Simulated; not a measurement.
# Ir, r2SCAN: a self-consistent calculation at fixed positions

Program: an electronic-structure code (development build), plane waves with its own PAW datasets. The system is an isolated atom, molecule or cluster in a periodic box.

## Input

Lengths are in Å, energies in eV and positions fractional. Keys for the starting density, mixing and convergence are left out.

```yaml
crystal:
  lattice:
    - [10.993002, 0.0, 0.0]
    - [0.0, 11.887901, 0.0]
    - [0.0, 0.0, 11.123571]
  atoms:
    - { symbol: Ir, position: [0.016631, 0.167065, 0.341796] }
kpoints:
  mp_grid: { grid: [1, 1, 1], shift: [0.0, 0.0, 0.0] }
magnetization:
  spin_polarized: false
scf:
  occupations: { method: fermi_dirac }
  lower_state_search: "off"
hamiltonian:
  pseudopotentials: { kind: paw }
  xc: r2scan
basis:
  ecutwfc: 500
```

## Result

- Free energy: -11939.5844 eV per cell, -11939.5844 eV per atom (its zero depends on the PAW datasets)
- Energy extrapolated to zero smearing: -11939.2572 eV per cell
- Valence electrons: 17
- k-points at the start of the run: 1
- Spin: not polarised

Electrons near each atom are the smooth valence density's integral over a sphere (radii in Å: Ir 1.40). The spheres may overlap, only waves up to 11 Å⁻¹ are summed, and the values aren't ionic charges.

| Atom | Electrons |
|---|---|
| Ir 1 | 15.32 |

Long-wave Fourier components of the smooth valence density, as its integral over the cell times exp(-iG·r), in electrons:

| h k l | d, Å | Re | Im |
|---|---|---|---|
| 0 1 0 | 11.888 | 8.13 | -14.2 |
| 0 0 1 | 11.124 | -8.86 | -13.6 |
| 1 0 0 | 10.993 | 16.1 | -1.69 |
| 0 1 1 | 8.122 | -15.6 | 0.87 |
| 0 1 -1 | 8.122 | 7.12 | 13.9 |
| 1 1 0 | 8.071 | 6.32 | -14.3 |
| 1 -1 0 | 8.071 | 9.15 | 12.7 |
| 1 0 1 | 7.819 | -9.79 | -12.1 |
| 1 0 -1 | 7.819 | -7.07 | 13.8 |
| 1 1 1 | 6.533 | -14.8 | 2.39 |
| 1 1 -1 | 6.533 | 8.17 | 12.5 |
| 1 -1 1 | 6.533 | 5.39 | -14.0 |
| 1 -1 -1 | 6.533 | -14.9 | 0.73 |
| 0 2 0 | 5.944 | -7.36 | -12.6 |

A later search on this cell and these settings reached a state 14 meV per atom lower, so the state above isn't the ground state.
